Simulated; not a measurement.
# N8W6, PBE: a self-consistent calculation at fixed positions

Program: an electronic-structure code (development build), plane waves with its own PAW datasets. The cell is a slab in vacuum. It was generated, and needn't be a real material.

## Input

Lengths are in Å, energies in eV and positions fractional. Keys for the starting density, mixing and convergence are left out.

```yaml
crystal:
  lattice:
    - [4.030318, 0.0, 0.0]
    - [0.038584, -3.925389, 0.0]
    - [0.0, 0.0, 18.763373]
  atoms:
    - { symbol: "N", position: [0.494057, 0.490644, 0.15936] }
    - { symbol: "N", position: [0.490742, 0.487591, 0.370155] }
    - { symbol: "N", position: [0.005578, 0.999745, 0.160329] }
    - { symbol: "N", position: [0.996561, 0.996561, 0.371216] }
    - { symbol: "N", position: [0.00519, 0.49555, 0.053133] }
    - { symbol: "N", position: [0.004479, 0.501373, 0.26504] }
    - { symbol: "N", position: [0.509837, 0.005047, 0.052617] }
    - { symbol: "N", position: [0.497342, 0.983708, 0.264138] }
    - { symbol: W, position: [0.994369, 0.50204, 0.158357] }
    - { symbol: W, position: [0.008707, 0.485143, 0.369871] }
    - { symbol: W, position: [0.493717, 0.500402, 0.054952] }
    - { symbol: W, position: [0.496938, 0.47602, 0.265372] }
    - { symbol: W, position: [0.49663, 0.000889, 0.159559] }
    - { symbol: W, position: [0.497347, 0.985207, 0.371288] }
kpoints:
  mp_grid: { grid: [5, 5, 1], shift: [0.5, 0.5, 0.0] }
magnetization:
  spin_polarized: false
scf:
  occupations: { method: fermi_dirac }
  lower_state_search: "off"
hamiltonian:
  pseudopotentials: { kind: paw }
  xc: pbe
basis:
  ecutwfc: 420
```

## Result

- Free energy: -65374.6046 eV per cell, -4669.6146 eV per atom (its zero depends on the PAW datasets)
- Energy extrapolated to zero smearing: -65374.4847 eV per cell
- Valence electrons: 124
- k-points at the start of the run: 13
- Spin: not polarised

Electrons near each atom are the smooth valence density's integral over a sphere (radii in Å: N 1.02, W 1.40). The spheres may overlap, only waves up to 11 Å⁻¹ are summed, and the values aren't ionic charges.

| Atom | Electrons |
|---|---|
| N 1 | 5.73 |
| N 2 | 5.54 |
| N 3 | 5.34 |
| N 4 | 5.31 |
| N 5 | 5.06 |
| N 6 | 5.29 |
| N 7 | 5.11 |
| N 8 | 5.36 |
| W 9 | 13.89 |
| W 10 | 13.57 |
| W 11 | 13.36 |
| W 12 | 13.95 |
| W 13 | 13.95 |
| W 14 | 13.51 |

Long-wave Fourier components of the smooth valence density, as its integral over the cell times exp(-iG·r), in electrons:

| h k l | d, Å | Re | Im |
|---|---|---|---|
| 0 0 1 | 18.763 | 14.6 | -89.9 |
| 0 0 2 | 9.382 | -21.3 | -6.78 |
| 0 0 3 | 6.255 | 9.54 | -23.4 |
| 0 0 4 | 4.691 | -26.6 | -6.77 |
| 1 0 0 | 4.030 | -18.7 | -1.61 |
| 1 0 1 | 3.940 | -8.78 | 12.6 |
| 1 0 -1 | 3.940 | -6.42 | -12.1 |
| 0 1 0 | 3.925 | -18.2 | -1.57 |
| 0 1 1 | 3.842 | -9.00 | 12.0 |
| 0 1 -1 | 3.842 | -6.35 | -12.1 |
| 0 0 5 | 3.753 | 13.1 | 13.6 |
| 1 0 2 | 3.703 | 2.57 | 4.19 |
| 1 0 -2 | 3.703 | 1.45 | -3.62 |
| 0 1 2 | 3.621 | 2.09 | 4.77 |

This state isn't known to be the ground state.
